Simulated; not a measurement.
# Li9Al4, r2SCAN: a self-consistent calculation at fixed positions

Program: an electronic-structure code (development build), plane waves with its own PAW datasets. The cell is strained, with displaced atoms. It was generated, and needn't be a real material.

## Input

Lengths are in Å, energies in eV and positions fractional. Keys for the starting density, mixing and convergence are left out.

```yaml
crystal:
  lattice:
    - [-0.049219, 4.464783, 0.039138]
    - [-7.650139, -2.100638, 5.114043]
    - [1.58562, 0.026972, 5.119433]
  atoms:
    - { symbol: Li, position: [0.782083, 0.527466, 0.821755] }
    - { symbol: Li, position: [0.226275, 0.460673, 0.17607] }
    - { symbol: Al, position: [0.840048, 0.691775, 0.23112] }
    - { symbol: Al, position: [0.15038, 0.297191, 0.80218] }
    - { symbol: Li, position: [0.906638, 0.831318, 0.673304] }
    - { symbol: Li, position: [0.110986, 0.174323, 0.329558] }
    - { symbol: Li, position: [0.556956, 0.099107, 0.67179] }
    - { symbol: Li, position: [0.459523, 0.903561, 0.330894] }
    - { symbol: Al, position: [0.613258, 0.238136, 0.070332] }
    - { symbol: Al, position: [0.378294, 0.773661, 0.901713] }
    - { symbol: Li, position: [0.714057, 0.37467, 0.503163] }
    - { symbol: Li, position: [0.296766, 0.622901, 0.544181] }
    - { symbol: Li, position: [0.999853, 0.996914, 0.017581] }
kpoints:
  mp_grid: { grid: [4, 2, 4], shift: [0.5, 0.5, 0.0] }
magnetization:
  spin_polarized: false
scf:
  occupations: { method: cold, width: 0.0121 }
  lower_state_search: "off"
hamiltonian:
  pseudopotentials: { kind: paw }
  xc: r2scan
basis:
  ecutwfc: 500
```

## Result

- Free energy: -4009.4795 eV per cell, -308.4215 eV per atom (its zero depends on the PAW datasets)
- Energy extrapolated to zero smearing: -4009.4796 eV per cell
- Valence electrons: 39
- k-points at the start of the run: 16
- Spin: not polarised

Electrons near each atom are the smooth valence density's integral over a sphere (radii in Å: Li 1.40, Al 1.40). The spheres may overlap, only waves up to 11 Å⁻¹ are summed, and the values aren't ionic charges.

| Atom | Electrons |
|---|---|
| Li 1 | 2.71 |
| Li 2 | 2.65 |
| Al 3 | 1.92 |
| Al 4 | 2.04 |
| Li 5 | 2.81 |
| Li 6 | 2.80 |
| Li 7 | 2.66 |
| Li 8 | 2.65 |
| Al 9 | 2.06 |
| Al 10 | 1.97 |
| Li 11 | 2.79 |
| Li 12 | 2.78 |
| Li 13 | 2.69 |

Long-wave Fourier components of the smooth valence density, as its integral over the cell times exp(-iG·r), in electrons:

| h k l | d, Å | Re | Im |
|---|---|---|---|
| 0 1 0 | 8.848 | -0.52 | -0.33 |
| 0 0 1 | 5.137 | -0.96 | 0.71 |
| 0 1 1 | 5.121 | -0.35 | -0.95 |
| 0 2 0 | 4.424 | 0.30 | 0.53 |
| 1 0 0 | 4.355 | 0.69 | 0.03 |
| 1 -1 0 | 4.301 | -0.49 | -0.08 |
| 0 1 -1 | 3.977 | 2.13 | 0.23 |
| 0 2 1 | 3.956 | 2.65 | 0.09 |
| 1 1 0 | 3.606 | 0.24 | 0.00 |
| 1 -2 0 | 3.515 | 2.05 | 0.09 |
| 1 0 1 | 3.447 | -1.51 | -0.41 |
| 1 -1 -1 | 3.413 | -0.54 | 0.92 |
| 1 1 1 | 3.231 | -2.36 | 0.95 |
| 1 0 -1 | 3.209 | 7.32 | -0.07 |

This state isn't known to be the ground state.
